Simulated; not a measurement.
# Th, PBE: a self-consistent calculation at fixed positions

Program: an electronic-structure code (development build), plane waves with its own PAW datasets. The cell is a known structure type with other elements put in, at an estimated volume. It was generated, and needn't be a real material.

## Input

Lengths are in Å, energies in eV and positions fractional. Keys for the starting density, mixing and convergence are left out.

```yaml
crystal:
  lattice:
    - [0.0, 2.578908, 2.578908]
    - [2.578908, 0.0, 2.578908]
    - [2.578908, 2.578908, 0.0]
  atoms:
    - { symbol: Th, position: [0.0, 0.0, 0.0] }
kpoints:
  mp_grid: { grid: [6, 6, 6], shift: [0.0, 0.0, 0.0] }
magnetization:
  spin_polarized: false
scf:
  occupations: { method: gaussian, width: 0.0799 }
  lower_state_search: "off"
hamiltonian:
  pseudopotentials: { kind: paw }
  xc: pbe
basis:
  ecutwfc: 420
```

## Result

- Free energy: -13233.7389 eV per cell, -13233.7389 eV per atom (its zero depends on the PAW datasets)
- Energy extrapolated to zero smearing: -13233.7381 eV per cell
- Valence electrons: 12
- k-points at the start of the run: 16
- Spin: not polarised

Electrons near each atom are the smooth valence density's integral over a sphere (radii in Å: Th 1.40). The spheres may overlap, only waves up to 11 Å⁻¹ are summed, and the values aren't ionic charges.

| Atom | Electrons |
|---|---|
| Th 1 | 8.58 |

Long-wave Fourier components of the smooth valence density, as its integral over the cell times exp(-iG·r), in electrons:

| h k l | d, Å | Re | Im |
|---|---|---|---|
| 0 1 0 | 2.978 | 3.68 | 0.00 |
| 1 0 0 | 2.978 | 3.68 | 0.00 |
| 0 0 1 | 2.978 | 3.68 | 0.00 |
| 1 1 1 | 2.978 | 3.68 | 0.00 |
| 0 1 1 | 2.579 | 2.60 | 0.00 |
| 1 0 1 | 2.579 | 2.60 | 0.00 |
| 1 1 0 | 2.579 | 2.60 | 0.00 |
| 1 1 2 | 1.824 | 0.62 | 0.00 |
| 1 -1 0 | 1.824 | 0.62 | 0.00 |
| 0 1 -1 | 1.824 | 0.62 | 0.00 |
| 1 0 -1 | 1.824 | 0.62 | 0.00 |
| 1 2 1 | 1.824 | 0.62 | 0.00 |
| 2 1 1 | 1.824 | 0.62 | 0.00 |
| 0 2 1 | 1.555 | -0.09 | 0.00 |

This state isn't known to be the ground state.
